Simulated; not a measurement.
# Ca4Au4Pb2, PBE: a self-consistent calculation at fixed positions

Program: an electronic-structure code (development build), plane waves with its own PAW datasets. The cell matches entry 8100914 of the Crystallography Open Database, at 0.987 times its volume per atom.

## Input

Lengths are in Å, energies in eV and positions fractional. Keys for the starting density, mixing and convergence are left out.

```yaml
crystal:
  lattice:
    - [8.002495, 0.0, 0.0]
    - [0.0, 8.002495, 0.0]
    - [0.0, 0.0, 3.808503]
  atoms:
    - { symbol: Ca, position: [0.1733, 0.6733, 0.5] }
    - { symbol: Ca, position: [0.3267, 0.1733, 0.5] }
    - { symbol: Ca, position: [0.8267, 0.3267, 0.5] }
    - { symbol: Ca, position: [0.6733, 0.8267, 0.5] }
    - { symbol: Au, position: [0.62284, 0.12284, 0.0] }
    - { symbol: Au, position: [0.87716, 0.62284, 0.0] }
    - { symbol: Au, position: [0.37716, 0.87716, 0.0] }
    - { symbol: Au, position: [0.12284, 0.37716, 0.0] }
    - { symbol: Pb, position: [0.0, 0.0, 0.0] }
    - { symbol: Pb, position: [0.5, 0.5, 0.0] }
kpoints:
  mp_grid: { grid: [3, 3, 5], shift: [0.0, 0.0, 0.0] }
magnetization:
  spin_polarized: false
scf:
  occupations: { method: fermi_dirac }
  lower_state_search: "off"
hamiltonian:
  pseudopotentials: { kind: paw }
  xc: pbe
basis:
  ecutwfc: 420
```

## Result

- Free energy: -83684.2992 eV per cell, -8368.4299 eV per atom (its zero depends on the PAW datasets)
- Energy extrapolated to zero smearing: -83684.1803 eV per cell
- Valence electrons: 144
- k-points at the start of the run: 9
- Spin: not polarised

Electrons near each atom are the smooth valence density's integral over a sphere (radii in Å: Ca 1.40, Au 1.40, Pb 1.40). The spheres may overlap, only waves up to 11 Å⁻¹ are summed, and the values aren't ionic charges.

| Atom | Electrons |
|---|---|
| Ca 1 | 8.49 |
| Ca 2 | 8.49 |
| Ca 3 | 8.49 |
| Ca 4 | 8.49 |
| Au 5 | 17.89 |
| Au 6 | 17.89 |
| Au 7 | 17.89 |
| Au 8 | 17.89 |
| Pb 9 | 12.02 |
| Pb 10 | 12.02 |

Long-wave Fourier components of the smooth valence density, as its integral over the cell times exp(-iG·r), in electrons:

| h k l | d, Å | Re | Im |
|---|---|---|---|
| 1 1 0 | 5.659 | -17.9 | 0.00 |
| 1 -1 0 | 5.659 | -17.9 | 0.00 |
| 0 2 0 | 4.001 | 5.02 | 0.00 |
| 2 0 0 | 4.001 | 5.02 | 0.00 |
| 0 0 1 | 3.808 | 47.8 | 0.00 |
| 1 2 0 | 3.579 | 18.8 | 0.00 |
| 1 -2 0 | 3.579 | -18.8 | 0.00 |
| 2 1 0 | 3.579 | -18.8 | 0.00 |
| 2 -1 0 | 3.579 | 18.8 | 0.00 |
| 1 1 1 | 3.159 | -4.34 | 0.00 |
| 1 1 -1 | 3.159 | -4.34 | 0.00 |
| 1 -1 1 | 3.159 | -4.34 | 0.00 |
| 1 -1 -1 | 3.159 | -4.34 | 0.00 |
| 2 2 0 | 2.829 | 20.9 | 0.00 |

This state isn't known to be the ground state.
